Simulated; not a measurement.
# V2Cl2O2, PBE: a self-consistent calculation at fixed positions

Program: an electronic-structure code (development build), plane waves with its own PAW datasets. The cell matches entry 2106692 of the Crystallography Open Database, at 1.017 times its volume per atom.

## Input

Lengths are in Å, energies in eV and positions fractional. Keys for the starting density, mixing and convergence are left out.

```yaml
crystal:
  lattice:
    - [3.801537, 0.0, 0.0]
    - [0.0, 3.318802, 0.0]
    - [0.0, 0.0, 7.955069]
  atoms:
    - { symbol: V, position: [0.0, 0.5, 0.1148] }
    - { symbol: V, position: [0.5, 0.0, 0.8852] }
    - { symbol: Cl, position: [0.0, 0.0, 0.3279] }
    - { symbol: Cl, position: [0.5, 0.5, 0.6721] }
    - { symbol: O, position: [0.0, 0.0, 0.9542] }
    - { symbol: O, position: [0.5, 0.5, 0.0458] }
kpoints:
  mp_grid: { grid: [5, 5, 3], shift: [0.0, 0.0, 0.0] }
magnetization:
  spin_polarized: false
scf:
  occupations: { method: fermi_dirac }
  lower_state_search: "off"
hamiltonian:
  pseudopotentials: { kind: paw }
  xc: pbe
basis:
  ecutwfc: 420
```

## Result

- Free energy: -9123.3817 eV per cell, -1520.5636 eV per atom (its zero depends on the PAW datasets)
- Energy extrapolated to zero smearing: -9123.2025 eV per cell
- Valence electrons: 52
- k-points at the start of the run: 18
- Spin: not polarised

Electrons near each atom are the smooth valence density's integral over a sphere (radii in Å: V 1.40, Cl 1.28, O 0.95). The spheres may overlap, only waves up to 11 Å⁻¹ are summed, and the values aren't ionic charges.

| Atom | Electrons |
|---|---|
| V 1 | 12.55 |
| V 2 | 12.55 |
| Cl 3 | 6.25 |
| Cl 4 | 6.25 |
| O 5 | 5.74 |
| O 6 | 5.74 |

Long-wave Fourier components of the smooth valence density, as its integral over the cell times exp(-iG·r), in electrons:

| h k l | d, Å | Re | Im |
|---|---|---|---|
| 0 0 1 | 7.955 | 23.0 | 0.00 |
| 0 0 2 | 3.978 | 5.71 | 0.00 |
| 1 0 1 | 3.430 | 0.00 | -16.4 |
| 1 0 -1 | 3.430 | 0.00 | 16.4 |
| 0 1 1 | 3.063 | 0.00 | 7.22 |
| 0 1 -1 | 3.063 | 0.00 | -7.22 |
| 1 0 2 | 2.748 | 0.00 | -5.84 |
| 1 0 -2 | 2.748 | 0.00 | 5.84 |
| 0 0 3 | 2.652 | 2.63 | 0.00 |
| 0 1 2 | 2.548 | 0.00 | 23.1 |
| 0 1 -2 | 2.548 | 0.00 | -23.1 |
| 1 1 0 | 2.500 | -1.48 | 0.00 |
| 1 -1 0 | 2.500 | -1.48 | 0.00 |
| 1 1 1 | 2.385 | -5.32 | 0.00 |

This state isn't known to be the ground state.
